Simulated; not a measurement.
# F6Pd2, r2SCAN: a self-consistent calculation at fixed positions

Program: an electronic-structure code (development build), plane waves with its own PAW datasets. The cell matches entry 2310600 of the Crystallography Open Database, at 0.995 times its volume per atom.

## Input

Lengths are in Å, energies in eV and positions fractional. Keys for the starting density, mixing and convergence are left out.

```yaml
crystal:
  lattice:
    - [5.51341985, 0.0, 0.0]
    - [3.24654325, 4.45620358, 0.0]
    - [3.24654325, 1.65152049, 4.13886801]
  atoms:
    - { symbol: F, position: [0.917, 0.583, 0.25] }
    - { symbol: F, position: [0.25, 0.917, 0.583] }
    - { symbol: F, position: [0.583, 0.25, 0.917] }
    - { symbol: F, position: [0.083, 0.417, 0.75] }
    - { symbol: F, position: [0.75, 0.083, 0.417] }
    - { symbol: F, position: [0.417, 0.75, 0.083] }
    - { symbol: Pd, position: [0.0, 0.0, 0.0] }
    - { symbol: Pd, position: [0.5, 0.5, 0.5] }
kpoints:
  mp_grid: { grid: [4, 4, 4], shift: [0.5, 0.5, 0.5] }
magnetization:
  spin_polarized: false
scf:
  occupations: { method: fermi_dirac, width: 0.0623 }
  lower_state_search: "off"
hamiltonian:
  pseudopotentials: { kind: paw }
  xc: r2scan
basis:
  ecutwfc: 500
```

## Result

- Free energy: -18823.9876 eV per cell, -2352.9985 eV per atom (its zero depends on the PAW datasets)
- Energy extrapolated to zero smearing: -18823.9485 eV per cell
- Valence electrons: 78
- k-points at the start of the run: 10
- Spin: not polarised

Electrons near each atom are the smooth valence density's integral over a sphere (radii in Å: F 0.96, Pd 1.40). The spheres may overlap, only waves up to 11 Å⁻¹ are summed, and the values aren't ionic charges.

| Atom | Electrons |
|---|---|
| F 1 | 6.67 |
| F 2 | 6.67 |
| F 3 | 6.67 |
| F 4 | 6.67 |
| F 5 | 6.67 |
| F 6 | 6.67 |
| Pd 7 | 17.27 |
| Pd 8 | 17.27 |

Long-wave Fourier components of the smooth valence density, as the integral over the cell of the density times exp(-iG·r), in electrons:

| h k l | d, Å | Re | Im |
|---|---|---|---|
| 1 1 0 | 3.689 | 25.9 | 0.00 |
| 1 0 1 | 3.689 | 25.9 | 0.00 |
| 0 1 1 | 3.689 | 25.9 | 0.00 |
| 2 1 1 | 2.733 | 21.1 | 0.00 |
| 1 2 1 | 2.733 | 21.1 | 0.00 |
| 1 1 2 | 2.733 | 21.1 | 0.00 |
| 0 1 -1 | 2.500 | 5.00 | 0.00 |
| 1 -1 0 | 2.500 | 5.00 | 0.00 |
| 1 0 -1 | 2.500 | 5.00 | 0.00 |
| 2 2 2 | 2.349 | -9.38 | 0.00 |
| 1 2 0 | 2.207 | 22.7 | 0.00 |
| 0 2 1 | 2.207 | -22.7 | 0.00 |
| 2 0 1 | 2.207 | 22.7 | 0.00 |
| 2 1 0 | 2.207 | -22.7 | 0.00 |

This state isn't known to be the ground state.
